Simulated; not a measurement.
# Ga4Ca, a composed functional: a self-consistent calculation at fixed positions

Program: an electronic-structure code (development build), plane waves with its own PAW datasets. The cell is a known structure type with other elements put in, at an estimated volume, with no exact symmetry. It was generated, and needn't be a real material.

## Input

Lengths are in Å, energies in eV and positions fractional. Keys for the starting density, mixing and convergence are left out.

```yaml
crystal:
  lattice:
    - [-0.10224153, 4.35767941, 0.06574648]
    - [4.30417387, -0.10224153, 0.04109406]
    - [2.04652106, 2.04061179, -5.65602281]
  atoms:
    - { symbol: Ga, position: [0.412284, 0.442209, 0.197714] }
    - { symbol: Ga, position: [0.726322, 0.640294, 0.738238] }
    - { symbol: Ca, position: [0.921355, 0.02239, 0.018334] }
    - { symbol: Ga, position: [0.753488, 0.259283, 0.490259] }
    - { symbol: Ga, position: [0.298882, 0.651177, 0.466819] }
kpoints:
  mp_grid: { grid: [5, 5, 3], shift: [0.5, 0.0, 0.0] }
magnetization:
  spin_polarized: false
scf:
  occupations: { method: fermi_dirac }
  lower_state_search: "off"
hamiltonian:
  pseudopotentials: { kind: paw }
  xc: { exchange: r2scan, correlation: pbesol }
basis:
  ecutwfc: 500
```

## Result

- Free energy: -17007.1748 eV per cell, -3401.4350 eV per atom (its zero depends on the PAW datasets)
- Energy extrapolated to zero smearing: -17007.1506 eV per cell
- Valence electrons: 62
- k-points at the start of the run: 38
- Spin: not polarised

Electrons near each atom are the smooth valence density's integral over a sphere (radii in Å: Ga 1.40, Ca 1.40). The spheres may overlap, only waves up to 11 Å⁻¹ are summed, and the values aren't ionic charges.

| Atom | Electrons |
|---|---|
| Ga 1 | 12.35 |
| Ga 2 | 12.15 |
| Ca 3 | 8.38 |
| Ga 4 | 12.06 |
| Ga 5 | 12.31 |

Long-wave Fourier components of the smooth valence density, as its integral over the cell times exp(-iG·r), in electrons:

| h k l | d, Å | Re | Im |
|---|---|---|---|
| 0 0 1 | 5.707 | -11.9 | -3.46 |
| 1 0 0 | 4.109 | -7.43 | 8.73 |
| 0 1 0 | 4.051 | -16.4 | 1.46 |
| 1 0 1 | 4.025 | -10.5 | 6.91 |
| 0 1 1 | 3.997 | -0.04 | 2.46 |
| 1 -1 0 | 3.135 | 6.82 | 7.55 |
| 1 1 1 | 2.989 | 4.04 | -11.6 |
| 1 0 -1 | 2.909 | 19.1 | -6.11 |
| 0 1 -1 | 2.878 | 17.5 | -3.20 |
| 0 0 2 | 2.853 | 6.16 | -3.33 |
| 1 0 2 | 2.821 | 10.9 | 1.23 |
| 0 1 2 | 2.821 | 9.07 | -4.69 |
| 1 -1 -1 | 2.756 | 12.2 | -3.04 |
| 1 -1 1 | 2.739 | 27.8 | -2.10 |

This state isn't known to be the ground state.
